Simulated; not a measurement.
# Tl2Re, PBEsol: a self-consistent calculation at fixed positions

Program: an electronic-structure code (development build), plane waves with its own PAW datasets. The cell is a known structure type with other elements put in, at an estimated volume. It was generated, and needn't be a real material.

## Input

Lengths are in Å, energies in eV and positions fractional. Keys for the starting density, mixing and convergence are left out.

```yaml
crystal:
  lattice:
    - [0.0, 3.194673, 3.194673]
    - [3.194673, 0.0, 3.194673]
    - [3.194673, 3.194673, 0.0]
  atoms:
    - { symbol: Tl, position: [0.25, 0.25, 0.25] }
    - { symbol: Tl, position: [0.75, 0.75, 0.75] }
    - { symbol: Re, position: [0.0, 0.0, 0.0] }
kpoints:
  mp_grid: { grid: [5, 5, 5], shift: [0.0, 0.0, 0.0] }
magnetization:
  spin_polarized: false
scf:
  occupations: { method: fermi_dirac }
  lower_state_search: "off"
hamiltonian:
  pseudopotentials: { kind: paw }
  xc: pbesol
basis:
  ecutwfc: 420
```

## Result

- Free energy: -33324.7195 eV per cell, -11108.2398 eV per atom (its zero depends on the PAW datasets)
- Energy extrapolated to zero smearing: -33324.6432 eV per cell
- Valence electrons: 41
- k-points at the start of the run: 10
- Spin: not polarised

Electrons near each atom are the smooth valence density's integral over a sphere (radii in Å: Tl 1.40, Re 1.40). The spheres may overlap, only waves up to 11 Å⁻¹ are summed, and the values aren't ionic charges.

| Atom | Electrons |
|---|---|
| Tl 1 | 11.52 |
| Tl 2 | 11.52 |
| Re 3 | 13.71 |

Long-wave Fourier components of the smooth valence density, as its integral over the cell times exp(-iG·r), in electrons:

| h k l | d, Å | Re | Im |
|---|---|---|---|
| 0 0 1 | 3.689 | 9.95 | 0.00 |
| 0 1 0 | 3.689 | 9.95 | 0.00 |
| 1 0 0 | 3.689 | 9.95 | 0.00 |
| 1 1 1 | 3.689 | 9.95 | 0.00 |
| 0 1 1 | 3.195 | -5.87 | 0.00 |
| 1 0 1 | 3.195 | -5.87 | 0.00 |
| 1 1 0 | 3.195 | -5.87 | 0.00 |
| 1 2 1 | 2.259 | 15.0 | 0.00 |
| 2 1 1 | 2.259 | 15.0 | 0.00 |
| 0 1 -1 | 2.259 | 15.0 | 0.00 |
| 1 0 -1 | 2.259 | 15.0 | 0.00 |
| 1 1 2 | 2.259 | 15.0 | 0.00 |
| 1 -1 0 | 2.259 | 15.0 | 0.00 |
| 0 1 2 | 1.927 | 4.22 | 0.00 |

This state isn't known to be the ground state.
